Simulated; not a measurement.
# Ge2O6Lu4, r2SCAN: a self-consistent calculation at fixed positions

Program: an electronic-structure code (development build), plane waves with its own PAW datasets. The cell is a known structure type with other elements put in, then strained and with its atoms displaced. It was generated, and needn't be a real material.

## Input

Lengths are in Å, energies in eV and positions fractional. Keys for the starting density, mixing and convergence are left out.

```yaml
crystal:
  lattice:
    - [0.118025, 6.320222, -0.002743]
    - [5.540024, -3.056385, 0.068291]
    - [-0.067281, 0.002423, -5.513785]
  atoms:
    - { symbol: Ge, position: [0.163042, 0.988494, 0.494886] }
    - { symbol: Ge, position: [0.791549, 0.982694, 0.977355] }
    - { symbol: O, position: [0.128521, 0.995291, 0.108111] }
    - { symbol: O, position: [0.863541, 0.013157, 0.659543] }
    - { symbol: Lu, position: [0.52045, 0.361337, 0.991467] }
    - { symbol: Lu, position: [0.449425, 0.622599, 0.477917] }
    - { symbol: Lu, position: [0.168406, 0.643464, 0.010638] }
    - { symbol: Lu, position: [0.807042, 0.349417, 0.484832] }
    - { symbol: O, position: [0.478272, 0.305941, 0.613296] }
    - { symbol: O, position: [0.530317, 0.704418, 0.106285] }
    - { symbol: O, position: [0.18472, 0.690318, 0.5788] }
    - { symbol: O, position: [0.817116, 0.305901, 0.112325] }
kpoints:
  mp_grid: { grid: [3, 3, 3], shift: [0.5, 0.5, 0.5] }
magnetization:
  spin_polarized: false
scf:
  occupations: { method: fermi_dirac }
  lower_state_search: "off"
hamiltonian:
  pseudopotentials: { kind: paw }
  xc: r2scan
basis:
  ecutwfc: 500
```

## Result

- Free energy: -70996.5103 eV per cell, -5916.3759 eV per atom (its zero depends on the PAW datasets)
- Energy extrapolated to zero smearing: -70996.3928 eV per cell
- Valence electrons: 164
- k-points at the start of the run: 14
- Spin: not polarised

Electrons near each atom are the smooth valence density's integral over a sphere (radii in Å: Ge 1.40, O 0.95, Lu 1.40). The spheres may overlap, only waves up to 11 Å⁻¹ are summed, and the values aren't ionic charges.

| Atom | Electrons |
|---|---|
| Ge 1 | 12.89 |
| Ge 2 | 13.49 |
| O 3 | 5.58 |
| O 4 | 5.69 |
| Lu 5 | 23.08 |
| Lu 6 | 23.24 |
| Lu 7 | 22.90 |
| Lu 8 | 23.10 |
| O 9 | 5.80 |
| O 10 | 5.81 |
| O 11 | 5.77 |
| O 12 | 5.77 |

Long-wave Fourier components of the smooth valence density, as its integral over the cell times exp(-iG·r), in electrons:

| h k l | d, Å | Re | Im |
|---|---|---|---|
| 0 1 0 | 5.595 | -28.2 | -0.13 |
| 1 0 0 | 5.591 | -13.5 | -0.81 |
| 0 0 1 | 5.513 | 0.88 | -3.72 |
| 1 -1 0 | 5.415 | -9.42 | -0.31 |
| 0 1 -1 | 3.975 | -0.99 | -2.52 |
| 1 0 -1 | 3.946 | 1.09 | -3.34 |
| 1 0 1 | 3.905 | -1.99 | -2.50 |
| 1 -1 1 | 3.889 | 3.16 | 0.69 |
| 0 1 1 | 3.880 | 5.50 | 8.46 |
| 1 -1 -1 | 3.838 | 0.10 | -7.47 |
| 1 1 0 | 3.265 | 68.5 | 7.60 |
| 1 -2 0 | 3.161 | 60.1 | 1.05 |
| 2 -1 0 | 3.159 | -42.3 | -5.09 |
| 1 1 -1 | 2.835 | 7.40 | 50.9 |

This state isn't known to be the ground state.
